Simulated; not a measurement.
# Rb2CaAlF6, r2SCAN: a self-consistent calculation at fixed positions

Program: an electronic-structure code (development build), plane waves with its own PAW datasets. The cell is a known structure type with other elements put in, at an estimated volume. It was generated, and needn't be a real material.

## Input

Lengths are in Å, energies in eV and positions fractional. Keys for the starting density, mixing and convergence are left out.

```yaml
crystal:
  lattice:
    - [0.0, 4.187695, 4.187695]
    - [4.187695, 0.0, 4.187695]
    - [4.187695, 4.187695, 0.0]
  atoms:
    - { symbol: Rb, position: [0.25, 0.25, 0.25] }
    - { symbol: Rb, position: [0.75, 0.75, 0.75] }
    - { symbol: Ca, position: [0.5, 0.5, 0.5] }
    - { symbol: Al, position: [0.0, 0.0, 0.0] }
    - { symbol: F, position: [0.7689, 0.2311, 0.2311] }
    - { symbol: F, position: [0.2311, 0.7689, 0.2311] }
    - { symbol: F, position: [0.2311, 0.7689, 0.7689] }
    - { symbol: F, position: [0.7689, 0.2311, 0.7689] }
    - { symbol: F, position: [0.2311, 0.2311, 0.7689] }
    - { symbol: F, position: [0.7689, 0.7689, 0.2311] }
kpoints:
  mp_grid: { grid: [4, 4, 4], shift: [0.0, 0.0, 0.0] }
magnetization:
  spin_polarized: false
scf:
  occupations: { method: fermi_dirac }
  lower_state_search: "off"
hamiltonian:
  pseudopotentials: { kind: paw }
  xc: r2scan
basis:
  ecutwfc: 500
```

## Result

- Free energy: -13791.3072 eV per cell, -1379.1307 eV per atom (its zero depends on the PAW datasets)
- Energy extrapolated to zero smearing: -13791.2672 eV per cell
- Valence electrons: 73
- k-points at the start of the run: 8
- Spin: not polarised

Electrons near each atom are the smooth valence density's integral over a sphere (radii in Å: Rb 1.40, Ca 1.40, Al 1.40, F 0.96). The spheres may overlap, only waves up to 11 Å⁻¹ are summed, and the values aren't ionic charges.

| Atom | Electrons |
|---|---|
| Rb 1 | 7.50 |
| Rb 2 | 7.50 |
| Ca 3 | 8.65 |
| Al 4 | 3.10 |
| F 5 | 6.77 |
| F 6 | 6.77 |
| F 7 | 6.77 |
| F 8 | 6.77 |
| F 9 | 6.77 |
| F 10 | 6.77 |

Long-wave Fourier components of the smooth valence density, as its integral over the cell times exp(-iG·r), in electrons:

| h k l | d, Å | Re | Im |
|---|---|---|---|
| 0 0 1 | 4.835 | -1.59 | 0.00 |
| 0 1 0 | 4.835 | -1.59 | 0.00 |
| 1 0 0 | 4.835 | -1.59 | 0.00 |
| 1 1 1 | 4.835 | -1.59 | 0.00 |
| 0 1 1 | 4.188 | 9.33 | 0.00 |
| 1 0 1 | 4.188 | 9.33 | 0.00 |
| 1 1 0 | 4.188 | 9.33 | 0.00 |
| 0 1 -1 | 2.961 | 3.74 | 0.00 |
| 1 0 -1 | 2.961 | 3.74 | 0.00 |
| 1 1 2 | 2.961 | 3.74 | 0.00 |
| 1 2 1 | 2.961 | 3.74 | 0.00 |
| 1 -1 0 | 2.961 | 3.74 | 0.00 |
| 2 1 1 | 2.961 | 3.74 | 0.00 |
| 0 1 2 | 2.525 | -5.83 | 0.00 |

This state isn't known to be the ground state.
